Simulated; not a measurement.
# Sr3Pd3Sn9, PBE: a self-consistent calculation at fixed positions

Program: an electronic-structure code (development build), plane waves with its own PAW datasets. The cell is a slab in vacuum. It was generated, and needn't be a real material.

## Input

Lengths are in Å, energies in eV and positions fractional. Keys for the starting density, mixing and convergence are left out.

```yaml
crystal:
  lattice:
    - [6.418425, 0.0, 0.0]
    - [-2.925947, 5.799572, 0.0]
    - [0.0, 0.0, 19.351678]
  atoms:
    - { symbol: Sr, position: [0.364615, 0.40915, 0.122251] }
    - { symbol: Sr, position: [0.86492, 0.928477, 0.308425] }
    - { symbol: Sr, position: [0.390338, 0.390664, 0.480093] }
    - { symbol: Pd, position: [0.047702, 0.741832, 0.146339] }
    - { symbol: Pd, position: [0.579146, 0.276461, 0.299093] }
    - { symbol: Pd, position: [0.071707, 0.755258, 0.481545] }
    - { symbol: Sn, position: [0.361024, 0.860698, 0.049417] }
    - { symbol: Sn, position: [0.872856, 0.405746, 0.224424] }
    - { symbol: Sn, position: [0.41806, 0.911729, 0.402533] }
    - { symbol: Sn, position: [0.825383, 0.375444, 0.043083] }
    - { symbol: Sn, position: [0.426381, 0.90363, 0.202022] }
    - { symbol: Sn, position: [0.927086, 0.453668, 0.396013] }
    - { symbol: Sn, position: [0.777876, 0.947929, 0.136148] }
    - { symbol: Sn, position: [0.309293, 0.489445, 0.297007] }
    - { symbol: Sn, position: [0.791468, 0.008072, 0.471978] }
kpoints:
  mp_grid: { grid: [3, 3, 1], shift: [0.5, 0.0, 0.0] }
magnetization:
  spin_polarized: false
scf:
  occupations: { method: fermi_dirac }
  lower_state_search: "off"
hamiltonian:
  pseudopotentials: { kind: paw }
  xc: pbe
basis:
  ecutwfc: 420
```

## Result

- Free energy: -85770.6170 eV per cell, -5718.0411 eV per atom (its zero depends on the PAW datasets)
- Energy extrapolated to zero smearing: -85770.5093 eV per cell
- Valence electrons: 210
- k-points at the start of the run: 5
- Spin: not polarised

Electrons near each atom are the smooth valence density's integral over a sphere (radii in Å: Sr 1.40, Pd 1.40, Sn 1.40). The spheres may overlap, only waves up to 11 Å⁻¹ are summed, and the values aren't ionic charges.

| Atom | Electrons |
|---|---|
| Sr 1 | 8.04 |
| Sr 2 | 8.05 |
| Sr 3 | 7.95 |
| Pd 4 | 17.59 |
| Pd 5 | 17.59 |
| Pd 6 | 17.35 |
| Sn 7 | 12.24 |
| Sn 8 | 12.64 |
| Sn 9 | 12.42 |
| Sn 10 | 12.09 |
| Sn 11 | 12.55 |
| Sn 12 | 12.39 |
| Sn 13 | 12.45 |
| Sn 14 | 12.32 |
| Sn 15 | 12.32 |

Long-wave Fourier components of the smooth valence density, as its integral over the cell times exp(-iG·r), in electrons:

| h k l | d, Å | Re | Im |
|---|---|---|---|
| 0 0 1 | 19.352 | -16.5 | -127 |
| 0 0 2 | 9.676 | 6.64 | -5.43 |
| 0 0 3 | 6.451 | -26.2 | -35.7 |
| 0 1 0 | 5.800 | 0.93 | 16.7 |
| 1 0 0 | 5.730 | 6.38 | 7.34 |
| 0 1 1 | 5.556 | 1.80 | 5.67 |
| 0 1 -1 | 5.556 | -4.31 | -2.47 |
| 1 -1 0 | 5.498 | -50.9 | -12.5 |
| 1 0 1 | 5.495 | 2.09 | 5.16 |
| 1 0 -1 | 5.495 | -11.4 | -1.72 |
| 1 -1 1 | 5.289 | -14.5 | 30.5 |
| 1 -1 -1 | 5.289 | -1.96 | -29.5 |
| 0 1 2 | 4.974 | 31.1 | 9.64 |
| 0 1 -2 | 4.974 | -7.85 | 26.5 |

This state isn't known to be the ground state.
